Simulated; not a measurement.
# OsBr6ScRb2, a composed functional: a self-consistent calculation at fixed positions

Program: an electronic-structure code (development build), plane waves with its own PAW datasets. The cell is a known structure type with other elements put in, at an estimated volume. It was generated, and needn't be a real material.

## Input

Lengths are in Å, energies in eV and positions fractional. Keys for the starting density, mixing and convergence are left out.

```yaml
crystal:
  lattice:
    - [0.0, 7.72514034, 0.0]
    - [7.72514034, 0.0, 0.0]
    - [3.86257017, 3.86257017, -5.53472861]
  atoms:
    - { symbol: Os, position: [0.0, 0.0, 0.0] }
    - { symbol: Br, position: [0.2501, 0.2501, 0.4998] }
    - { symbol: Br, position: [0.7499, 0.7499, 0.5002] }
    - { symbol: Sc, position: [0.5, 0.5, 0.0] }
    - { symbol: Br, position: [0.2507, 0.2507, 0.0] }
    - { symbol: Br, position: [0.2507, 0.7493, 0.0] }
    - { symbol: Br, position: [0.7493, 0.7493, 0.0] }
    - { symbol: Br, position: [0.7493, 0.2507, 0.0] }
    - { symbol: Rb, position: [0.75, 0.25, 0.5] }
    - { symbol: Rb, position: [0.25, 0.75, 0.5] }
kpoints:
  mp_grid: { grid: [3, 3, 3], shift: [0.0, 0.0, 0.0] }
magnetization:
  spin_polarized: false
scf:
  occupations: { method: fermi_dirac }
  lower_state_search: "off"
hamiltonian:
  pseudopotentials: { kind: paw }
  xc: { exchange: pbe, correlation: vwn5 }
basis:
  ecutwfc: 420
```

## Result

- Free energy: -37202.4271 eV per cell, -3720.2427 eV per atom (its zero depends on the PAW datasets)
- Energy extrapolated to zero smearing: -37202.3522 eV per cell
- Valence electrons: 87
- k-points at the start of the run: 6
- Spin: not polarised

Electrons near each atom are the smooth valence density's integral over a sphere (radii in Å: Os 1.40, Br 1.40, Sc 1.40, Rb 1.40). The spheres may overlap, only waves up to 11 Å⁻¹ are summed, and the values aren't ionic charges.

| Atom | Electrons |
|---|---|
| Os 1 | 14.45 |
| Br 2 | 6.13 |
| Br 3 | 6.13 |
| Sc 4 | 9.41 |
| Br 5 | 6.14 |
| Br 6 | 6.14 |
| Br 7 | 6.14 |
| Br 8 | 6.14 |
| Rb 9 | 7.43 |
| Rb 10 | 7.43 |

Long-wave Fourier components of the smooth valence density, as its integral over the cell times exp(-iG·r), in electrons:

| h k l | d, Å | Re | Im |
|---|---|---|---|
| 0 1 0 | 6.335 | 4.53 | 0.00 |
| 1 0 0 | 6.335 | 4.53 | 0.00 |
| 0 1 1 | 6.335 | 4.53 | 0.00 |
| 1 0 1 | 6.335 | 4.53 | 0.00 |
| 0 0 1 | 5.535 | 19.5 | 0.00 |
| 1 1 1 | 5.463 | 19.4 | 0.00 |
| 1 -1 0 | 5.463 | 19.4 | 0.00 |
| 1 1 0 | 3.888 | 21.1 | 0.00 |
| 1 -1 1 | 3.888 | 21.1 | 0.00 |
| 1 -1 -1 | 3.888 | 21.1 | 0.00 |
| 1 1 2 | 3.888 | 21.1 | 0.00 |
| 0 2 1 | 3.863 | 21.0 | 0.00 |
| 2 0 1 | 3.863 | 21.0 | 0.00 |
| 0 1 -1 | 3.329 | 3.22 | 0.00 |

This state isn't known to be the ground state.
